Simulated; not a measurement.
# Si2Ca2Pb2, BLYP with spin-orbit coupling: a self-consistent calculation at fixed positions

Program: an electronic-structure code (development build), plane waves with its own PAW datasets. The cell is a known structure type with other elements put in, then strained and with its atoms displaced. It was generated, and needn't be a real material.

## Input

Lengths are in Å, energies in eV and positions fractional. Keys for the starting density, mixing and convergence are left out.

```yaml
crystal:
  lattice:
    - [4.718645, 0.017596, 0.023304]
    - [-2.344084, 4.035193, -0.023666]
    - [0.034973, -0.020818, 7.021562]
  atoms:
    - { symbol: Si, position: [0.279693, 0.652599, 0.237657] }
    - { symbol: Si, position: [0.662382, 0.307507, 0.785468] }
    - { symbol: Ca, position: [0.983579, 0.062382, 0.016993] }
    - { symbol: Ca, position: [0.970519, 0.002502, 0.458923] }
    - { symbol: Pb, position: [0.329195, 0.664184, 0.737268] }
    - { symbol: Pb, position: [0.649559, 0.353213, 0.261027] }
kpoints:
  mp_grid: { grid: [5, 5, 3], shift: [0.0, 0.0, 0.0] }
magnetization:
  noncollinear: true
  spin_orbit: true
scf:
  occupations: { method: fermi_dirac }
hamiltonian:
  pseudopotentials: { kind: paw_fr }
  xc: blyp
basis:
  ecutwfc: 420
```

## Result

- Free energy: -28870.5674 eV per cell, -4811.7612 eV per atom (its zero depends on the PAW datasets)
- Energy extrapolated to zero smearing: -28870.5220 eV per cell
- Valence electrons: 56
- k-points at the start of the run: 38
- Spin: spinor wavefunctions, with every site's spin moment under 0.01 μB

Electrons near each atom are the smooth valence density's integral over a sphere (radii in Å: Si 1.40, Ca 1.40, Pb 1.40). The spheres may overlap, only waves up to 11 Å⁻¹ are summed, and the values aren't ionic charges.

| Atom | Electrons |
|---|---|
| Si 1 | 3.36 |
| Si 2 | 3.24 |
| Ca 3 | 8.64 |
| Ca 4 | 8.60 |
| Pb 5 | 12.27 |
| Pb 6 | 12.38 |

Long-wave Fourier components of the smooth valence density, as its integral over the cell times exp(-iG·r), in electrons:

| h k l | d, Å | Re | Im |
|---|---|---|---|
| 0 0 1 | 7.021 | -0.62 | -3.28 |
| 1 0 0 | 4.089 | 1.91 | 1.01 |
| 1 -1 0 | 4.062 | 2.43 | 3.67 |
| 0 1 0 | 4.044 | 0.55 | -2.45 |
| 1 0 1 | 3.542 | 12.9 | -2.04 |
| 1 -1 1 | 3.534 | -13.1 | -2.36 |
| 1 0 -1 | 3.525 | -11.3 | 1.66 |
| 0 1 -1 | 3.513 | 12.1 | -1.62 |
| 0 0 2 | 3.511 | -8.49 | 2.06 |
| 1 -1 -1 | 3.499 | 12.5 | 5.56 |
| 0 1 1 | 3.495 | -11.6 | -3.77 |
| 1 -1 2 | 2.671 | 16.8 | 5.52 |
| 1 0 2 | 2.671 | 14.2 | 3.15 |
| 0 1 -2 | 2.659 | 15.1 | -3.77 |

This state isn't known to be the ground state.
